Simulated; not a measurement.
# Co3GdTa2, PBE +U: a self-consistent calculation at fixed positions

Program: an electronic-structure code (development build), plane waves with its own PAW datasets. The cell is a known structure type with other elements put in, at an estimated volume. It was generated, and needn't be a real material.

## Input

Lengths are in Å, energies in eV and positions fractional. Keys for the starting density, mixing and convergence are left out.

```yaml
crystal:
  lattice:
    - [2.73939543, 4.7447699, 0.0]
    - [-2.73939543, 4.7447699, 0.0]
    - [0.0, 0.0, 3.26951384]
  atoms:
    - { symbol: Co, position: [0.5, 0.5, 0.5], spin: 3.0 }
    - { symbol: Co, position: [0.5, 0.0, 0.5], spin: -3.0 }
    - { symbol: Co, position: [0.0, 0.5, 0.5], spin: 3.0 }
    - { symbol: Gd, position: [0.0, 0.0, 0.0], spin: -7.0 }
    - { symbol: Ta, position: [0.3333, 0.3334, 0.0], spin: 0.0 }
    - { symbol: Ta, position: [0.6666, 0.6667, 0.0], spin: 0.0 }
kpoints:
  mp_grid: { grid: [4, 4, 6], shift: [0.0, 0.0, 0.5] }
magnetization:
  spin_polarized: true
scf:
  occupations: { method: methfessel_paxton, width: 0.0153 }
hamiltonian:
  pseudopotentials: { kind: paw }
  xc: pbe
  hubbard:
    projectors: all-electron-ortho-atomic
    sites:
      - { species: Co, l: d, u_eff: 1.78 }
      - { species: Gd, l: f, u_eff: 6.41 }
basis:
  ecutwfc: 420
```

## Result

- Free energy: -44567.9605 eV per cell, -7427.9934 eV per atom (its zero depends on the PAW datasets)
- Energy extrapolated to zero smearing: -44567.9605 eV per cell
- Valence electrons: 95
- k-points at the start of the run: 30
- Spin: collinear
- Total spin moment of the cell: about -7.5 μB

Electrons near each atom are the smooth valence density's integral over a sphere (radii in Å: Co 1.39, Gd 1.40, Ta 1.40). The spheres may overlap, only waves up to 11 Å⁻¹ are summed, and the values aren't ionic charges. The spin moments are the program's own, from other spheres that don't overlap.

| Atom | Electrons | Spin moment, μB |
|---|---|---|
| Co 1 | 17.78 | 0.01 |
| Co 2 | 17.77 | 0.01 |
| Co 3 | 17.77 | 0.01 |
| Gd 4 | 15.87 | -7.25 |
| Ta 5 | 12.03 | 0.00 |
| Ta 6 | 12.03 | 0.00 |

Long-wave Fourier components of the smooth valence density, as its integral over the cell times exp(-iG·r), in electrons:

| h k l | d, Å | Re | Im |
|---|---|---|---|
| 0 1 0 | 4.745 | -10.6 | 0.00 |
| 1 0 0 | 4.745 | -10.6 | 0.00 |
| 1 1 0 | 4.745 | -10.6 | 0.00 |
| 0 0 1 | 3.269 | -14.0 | 0.00 |
| 1 -1 0 | 2.739 | 9.16 | 0.01 |
| 1 2 0 | 2.739 | 9.16 | 0.00 |
| 2 1 0 | 2.739 | 9.16 | 0.00 |
| 0 1 1 | 2.692 | 15.5 | 0.00 |
| 0 1 -1 | 2.692 | 15.5 | 0.00 |
| 1 0 1 | 2.692 | 15.5 | 0.00 |
| 1 0 -1 | 2.692 | 15.5 | 0.00 |
| 1 1 1 | 2.692 | 15.5 | 0.00 |
| 1 1 -1 | 2.692 | 15.5 | 0.00 |
| 0 2 0 | 2.372 | 36.4 | 0.00 |

This state isn't known to be the ground state.
